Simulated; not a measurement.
# Zn4Tm2, PBE: a self-consistent calculation at fixed positions

Program: an electronic-structure code (development build), plane waves with its own PAW datasets. The cell is strained, with displaced atoms. It was generated, and needn't be a real material.

## Input

Lengths are in Å, energies in eV and positions fractional. Keys for the starting density, mixing and convergence are left out.

```yaml
crystal:
  lattice:
    - [-2.170543, 3.455315, 3.737836]
    - [4.377137, -0.015997, 0.035669]
    - [2.145467, 3.4453, -3.743307]
  atoms:
    - { symbol: Zn, position: [0.24022, 0.216932, 0.805584] }
    - { symbol: Zn, position: [0.609212, 0.143306, 0.380674] }
    - { symbol: Zn, position: [0.771048, 0.883782, 0.145526] }
    - { symbol: Zn, position: [0.358711, 0.886298, 0.671178] }
    - { symbol: Tm, position: [0.739638, 0.565479, 0.663282] }
    - { symbol: Tm, position: [0.235518, 0.506716, 0.236767] }
kpoints:
  mp_grid: { grid: [4, 5, 4], shift: [0.0, 0.0, 0.0] }
magnetization:
  spin_polarized: false
scf:
  occupations: { method: fermi_dirac }
  lower_state_search: "off"
hamiltonian:
  pseudopotentials: { kind: paw }
  xc: pbe
basis:
  ecutwfc: 420
```

## Result

- Free energy: -39098.5465 eV per cell, -6516.4244 eV per atom (its zero depends on the PAW datasets)
- Energy extrapolated to zero smearing: -39098.1877 eV per cell
- Valence electrons: 94
- k-points at the start of the run: 42
- Spin: not polarised

Electrons near each atom are the smooth valence density's integral over a sphere (radii in Å: Zn 1.40, Tm 1.40). The spheres may overlap, only waves up to 11 Å⁻¹ are summed, and the values aren't ionic charges.

| Atom | Electrons |
|---|---|
| Zn 1 | 11.49 |
| Zn 2 | 11.85 |
| Zn 3 | 11.35 |
| Zn 4 | 11.94 |
| Tm 5 | 21.08 |
| Tm 6 | 20.93 |

Long-wave Fourier components of the smooth valence density, as its integral over the cell times exp(-iG·r), in electrons:

| h k l | d, Å | Re | Im |
|---|---|---|---|
| 0 0 1 | 5.087 | -11.3 | 0.84 |
| 1 0 0 | 5.079 | -12.2 | -1.51 |
| 0 1 0 | 3.809 | -11.9 | 3.70 |
| 1 0 -1 | 3.758 | 15.7 | -5.76 |
| 1 -1 -1 | 3.756 | -22.8 | 4.69 |
| 1 -1 0 | 3.708 | 3.78 | 2.94 |
| 0 1 1 | 3.684 | 2.11 | 1.84 |
| 1 0 1 | 3.450 | 4.01 | -11.9 |
| 0 1 -1 | 2.659 | 5.16 | -2.25 |
| 1 1 0 | 2.648 | -17.2 | 5.24 |
| 2 -1 -1 | 2.620 | -15.8 | -0.78 |
| 1 -1 -2 | 2.614 | -2.02 | -0.54 |
| 1 -1 1 | 2.566 | 41.6 | 20.7 |
| 1 1 1 | 2.548 | 41.5 | 2.50 |

This state isn't known to be the ground state.
